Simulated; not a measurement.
# K2SnCl6, PBE: a self-consistent calculation at fixed positions

Program: an electronic-structure code (development build), plane waves with its own PAW datasets. The cell is a slab in vacuum. It was generated, and needn't be a real material.

## Input

Lengths are in Å, energies in eV and positions fractional. Keys for the starting density, mixing and convergence are left out.

```yaml
crystal:
  lattice:
    - [7.158816, 0.0, 0.0]
    - [-3.74312, -6.09737, 0.0]
    - [0.0, 0.0, 17.213054]
  atoms:
    - { symbol: K, position: [0.505295, 0.524805, 0.256401] }
    - { symbol: K, position: [0.825545, 0.163917, 0.082163] }
    - { symbol: Sn, position: [0.140871, 0.833888, 0.168817] }
    - { symbol: Cl, position: [0.320787, 0.161579, 0.083688] }
    - { symbol: Cl, position: [0.498597, 0.016426, 0.253395] }
    - { symbol: Cl, position: [0.011557, 0.544707, 0.26058] }
    - { symbol: Cl, position: [0.849391, 0.679027, 0.083138] }
    - { symbol: Cl, position: [0.017111, 0.033974, 0.259771] }
    - { symbol: Cl, position: [0.32162, 0.667578, 0.089026] }
kpoints:
  mp_grid: { grid: [3, 3, 1], shift: [0.5, 0.5, 0.0] }
magnetization:
  spin_polarized: false
scf:
  occupations: { method: fermi_dirac }
  lower_state_search: "off"
hamiltonian:
  pseudopotentials: { kind: paw }
  xc: pbe
basis:
  ecutwfc: 420
```

## Result

- Free energy: -15589.1912 eV per cell, -1732.1324 eV per atom (its zero depends on the PAW datasets)
- Energy extrapolated to zero smearing: -15589.1912 eV per cell
- Valence electrons: 74
- k-points at the start of the run: 5
- Spin: not polarised

Electrons near each atom are the smooth valence density's integral over a sphere (radii in Å: K 1.40, Sn 1.40, Cl 1.28). The spheres may overlap, only waves up to 11 Å⁻¹ are summed, and the values aren't ionic charges.

| Atom | Electrons |
|---|---|
| K 1 | 7.77 |
| K 2 | 7.77 |
| Sn 3 | 12.23 |
| Cl 4 | 6.20 |
| Cl 5 | 6.17 |
| Cl 6 | 6.23 |
| Cl 7 | 6.26 |
| Cl 8 | 6.18 |
| Cl 9 | 6.19 |

Long-wave Fourier components of the smooth valence density, as its integral over the cell times exp(-iG·r), in electrons:

| h k l | d, Å | Re | Im |
|---|---|---|---|
| 0 0 1 | 17.213 | 30.6 | -56.1 |
| 0 0 2 | 8.607 | -20.7 | -32.3 |
| 1 -1 0 | 6.246 | -3.94 | -10.6 |
| 1 0 0 | 6.101 | 7.62 | -9.52 |
| 0 1 0 | 6.097 | 6.24 | 10.3 |
| 1 -1 1 | 5.871 | -12.3 | -1.72 |
| 1 -1 -1 | 5.871 | 6.19 | -7.36 |
| 1 0 1 | 5.750 | -3.93 | -9.36 |
| 1 0 -1 | 5.750 | 13.2 | 1.85 |
| 0 1 1 | 5.747 | 13.5 | -0.55 |
| 0 1 -1 | 5.747 | -5.11 | 8.58 |
| 0 0 3 | 5.738 | -8.55 | 0.27 |
| 1 -1 2 | 5.055 | -7.51 | 10.5 |
| 1 -1 -2 | 5.055 | 7.84 | 1.33 |

This state isn't known to be the ground state.
